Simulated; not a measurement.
# Si9Nb7, r2SCAN: a self-consistent calculation at fixed positions

Program: an electronic-structure code (development build), plane waves with its own PAW datasets. The cell is a known structure type with other elements put in, then strained and with its atoms displaced. It was generated, and needn't be a real material.

## Input

Lengths are in Å, energies in eV and positions fractional. Keys for the starting density, mixing and convergence are left out.

```yaml
crystal:
  lattice:
    - [3.571342, -0.002123, 0.008247]
    - [1.796901, -18.986922, 0.012471]
    - [-0.008533, 0.001633, -3.72403]
  atoms:
    - { symbol: Si, position: [0.120666, 0.868952, 0.037504] }
    - { symbol: Si, position: [0.921101, 0.130144, 0.015153] }
    - { symbol: Si, position: [0.148514, 0.641351, 0.484913] }
    - { symbol: Si, position: [0.785365, 0.357173, 0.509429] }
    - { symbol: Nb, position: [0.56791, 0.862831, 0.50511] }
    - { symbol: Nb, position: [0.48891, 0.133052, 0.472645] }
    - { symbol: Si, position: [0.762141, 0.468519, 0.532094] }
    - { symbol: Si, position: [0.261199, 0.518823, 0.515938] }
    - { symbol: Si, position: [0.673357, 0.698918, 0.505588] }
    - { symbol: Si, position: [0.328939, 0.307115, 0.519174] }
    - { symbol: Nb, position: [0.035503, 0.998249, 0.005678] }
    - { symbol: Nb, position: [0.6596, 0.584, 0.004118] }
    - { symbol: Nb, position: [0.316557, 0.417655, 0.999131] }
    - { symbol: Nb, position: [0.162621, 0.736727, 0.996863] }
    - { symbol: Nb, position: [0.880495, 0.252092, 0.007091] }
    - { symbol: Si, position: [0.491639, 0.99088, 0.482298] }
kpoints:
  mp_grid: { grid: [5, 1, 5], shift: [0.0, 0.0, 0.5] }
magnetization:
  spin_polarized: false
scf:
  occupations: { method: fermi_dirac }
  lower_state_search: "off"
hamiltonian:
  pseudopotentials: { kind: paw }
  xc: r2scan
basis:
  ecutwfc: 500
```

## Result

- Free energy: -37692.8345 eV per cell, -2355.8022 eV per atom (its zero depends on the PAW datasets)
- Energy extrapolated to zero smearing: -37692.6842 eV per cell
- Valence electrons: 127
- k-points at the start of the run: 13
- Spin: not polarised

Electrons near each atom are the smooth valence density's integral over a sphere (radii in Å: Si 1.40, Nb 1.40). The spheres may overlap, only waves up to 11 Å⁻¹ are summed, and the values aren't ionic charges.

| Atom | Electrons |
|---|---|
| Si 1 | 3.95 |
| Si 2 | 4.13 |
| Si 3 | 4.41 |
| Si 4 | 4.61 |
| Nb 5 | 11.44 |
| Nb 6 | 11.36 |
| Si 7 | 4.61 |
| Si 8 | 4.47 |
| Si 9 | 4.20 |
| Si 10 | 4.23 |
| Nb 11 | 11.51 |
| Nb 12 | 11.34 |
| Nb 13 | 11.49 |
| Nb 14 | 11.47 |
| Nb 15 | 11.42 |
| Si 16 | 3.85 |

Long-wave Fourier components of the smooth valence density, as its integral over the cell times exp(-iG·r), in electrons:

| h k l | d, Å | Re | Im |
|---|---|---|---|
| 0 1 0 | 18.986 | 0.36 | 0.39 |
| 0 2 0 | 9.493 | -0.16 | -0.51 |
| 0 3 0 | 6.329 | -0.66 | -0.40 |
| 0 4 0 | 4.747 | -1.81 | 3.40 |
| 0 5 0 | 3.797 | 5.79 | -0.80 |
| 0 0 1 | 3.724 | 16.2 | -1.92 |
| 0 1 -1 | 3.655 | -9.10 | 2.10 |
| 0 1 1 | 3.654 | -11.2 | -2.26 |
| 1 1 0 | 3.556 | 7.73 | -0.97 |
| 1 0 0 | 3.555 | -4.26 | -1.13 |
| 0 2 -1 | 3.468 | 2.31 | -1.78 |
| 0 2 1 | 3.466 | -1.66 | -1.58 |
| 1 2 0 | 3.438 | 1.98 | -1.38 |
| 1 -1 0 | 3.436 | -0.17 | 2.18 |

This state isn't known to be the ground state.
